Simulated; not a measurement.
# Zn2Cl4, a composed functional: a self-consistent calculation at fixed positions

Program: an electronic-structure code (development build), plane waves with its own PAW datasets. The cell matches entry 8103829 of the Crystallography Open Database, at 0.998 times its volume per atom.

## Input

Lengths are in Å, energies in eV and positions fractional. Keys for the starting density, mixing and convergence are left out.

```yaml
crystal:
  lattice:
    - [3.69707182, 0.0, 0.0]
    - [0.0, 3.69707182, 0.0]
    - [0.0, 0.0, 10.66155578]
  atoms:
    - { symbol: Zn, position: [0.0, 0.0, 0.0] }
    - { symbol: Zn, position: [0.5, 0.5, 0.5] }
    - { symbol: Cl, position: [0.0, 0.5, 0.125] }
    - { symbol: Cl, position: [0.0, 0.5, 0.625] }
    - { symbol: Cl, position: [0.5, 0.0, 0.375] }
    - { symbol: Cl, position: [0.5, 0.0, 0.875] }
kpoints:
  mp_grid: { grid: [5, 5, 2], shift: [0.5, 0.5, 0.0] }
magnetization:
  spin_polarized: false
scf:
  occupations: { method: fermi_dirac }
  lower_state_search: "off"
hamiltonian:
  pseudopotentials: { kind: paw }
  xc:
    exchange: { pbe: { weight: 1.0, kappa: 0.507, mu: 0.1126 } }
    correlation: pbesol
basis:
  ecutwfc: 420
```

## Result

- Free energy: -10782.5077 eV per cell, -1797.0846 eV per atom (its zero depends on the PAW datasets)
- Energy extrapolated to zero smearing: -10782.5077 eV per cell
- Valence electrons: 52
- k-points at the start of the run: 12
- Spin: not polarised

Electrons near each atom are the smooth valence density's integral over a sphere (radii in Å: Zn 1.40, Cl 1.28). The spheres may overlap, only waves up to 11 Å⁻¹ are summed, and the values aren't ionic charges.

| Atom | Electrons |
|---|---|
| Zn 1 | 11.46 |
| Zn 2 | 11.46 |
| Cl 3 | 6.22 |
| Cl 4 | 6.22 |
| Cl 5 | 6.22 |
| Cl 6 | 6.22 |

Long-wave Fourier components of the smooth valence density, as its integral over the cell times exp(-iG·r), in electrons:

| h k l | d, Å | Re | Im |
|---|---|---|---|
| 0 0 2 | 5.331 | 20.7 | 0.00 |
| 0 1 1 | 3.493 | 17.9 | 0.00 |
| 0 1 -1 | 3.493 | 17.9 | 0.00 |
| 1 0 1 | 3.493 | 17.9 | 0.00 |
| 1 0 -1 | 3.493 | 17.9 | 0.00 |
| 0 1 2 | 3.038 | 0.00 | 14.2 |
| 0 1 -2 | 3.038 | 0.00 | -14.2 |
| 1 0 2 | 3.038 | 0.00 | -14.2 |
| 1 0 -2 | 3.038 | 0.00 | 14.2 |
| 0 0 4 | 2.665 | 4.25 | 0.00 |
| 1 1 0 | 2.614 | 4.47 | 0.00 |
| 1 -1 0 | 2.614 | 4.47 | 0.00 |
| 0 1 3 | 2.562 | 15.4 | 0.00 |
| 0 1 -3 | 2.562 | 15.4 | 0.00 |

This state isn't known to be the ground state.
